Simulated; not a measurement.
# Rb3Pd3Ag3, LDA: a self-consistent calculation at fixed positions

Program: an electronic-structure code (development build), plane waves with its own PAW datasets. The cell is a known structure type with other elements put in, at an estimated volume. It was generated, and needn't be a real material.

## Input

Lengths are in Å, energies in eV and positions fractional. Keys for the starting density, mixing and convergence are left out.

```yaml
crystal:
  lattice:
    - [3.940762, 6.825597, 0.0]
    - [-3.940762, 6.825597, 0.0]
    - [0.0, 0.0, 3.863632]
  atoms:
    - { symbol: Rb, position: [0.245, 0.755, 0.0] }
    - { symbol: Rb, position: [0.755, 0.0, 0.0] }
    - { symbol: Rb, position: [0.0, 0.245, 0.0] }
    - { symbol: Pd, position: [0.0, 0.0, 0.5] }
    - { symbol: Pd, position: [0.3333, 0.3334, 0.0] }
    - { symbol: Pd, position: [0.6667, 0.6666, 0.0] }
    - { symbol: Ag, position: [0.585, 0.415, 0.5] }
    - { symbol: Ag, position: [0.415, 0.0, 0.5] }
    - { symbol: Ag, position: [0.0, 0.585, 0.5] }
kpoints:
  mp_grid: { grid: [3, 3, 5], shift: [0.0, 0.0, 0.0] }
magnetization:
  spin_polarized: false
scf:
  occupations: { method: fermi_dirac }
  lower_state_search: "off"
hamiltonian:
  pseudopotentials: { kind: paw }
  xc: lda
basis:
  ecutwfc: 420
```

## Result

- Free energy: -52414.9435 eV per cell, -5823.8826 eV per atom (its zero depends on the PAW datasets)
- Energy extrapolated to zero smearing: -52414.8782 eV per cell
- Valence electrons: 138
- k-points at the start of the run: 12
- Spin: not polarised

Electrons near each atom are the smooth valence density's integral over a sphere (radii in Å: Rb 1.40, Pd 1.40, Ag 1.40). The spheres may overlap, only waves up to 11 Å⁻¹ are summed, and the values aren't ionic charges.

| Atom | Electrons |
|---|---|
| Rb 1 | 7.62 |
| Rb 2 | 7.63 |
| Rb 3 | 7.62 |
| Pd 4 | 17.40 |
| Pd 5 | 17.05 |
| Pd 6 | 17.05 |
| Ag 7 | 17.92 |
| Ag 8 | 17.92 |
| Ag 9 | 17.92 |

Long-wave Fourier components of the smooth valence density, as its integral over the cell times exp(-iG·r), in electrons:

| h k l | d, Å | Re | Im |
|---|---|---|---|
| 0 1 0 | 6.826 | -4.68 | 0.00 |
| 1 1 0 | 6.826 | -4.66 | 0.00 |
| 1 0 0 | 6.826 | -4.66 | 0.00 |
| 1 2 0 | 3.941 | 18.2 | -17.5 |
| 1 -1 0 | 3.941 | 18.2 | -17.5 |
| 2 1 0 | 3.941 | 18.2 | 17.5 |
| 0 0 1 | 3.864 | -14.2 | 0.00 |
| 0 2 0 | 3.413 | 22.3 | 0.00 |
| 2 2 0 | 3.413 | 22.2 | 0.00 |
| 2 0 0 | 3.413 | 22.2 | 0.00 |
| 0 1 1 | 3.362 | -10.5 | 0.00 |
| 0 1 -1 | 3.362 | -10.5 | 0.00 |
| 1 0 1 | 3.362 | -10.5 | 0.00 |
| 1 0 -1 | 3.362 | -10.5 | 0.00 |

This state isn't known to be the ground state.
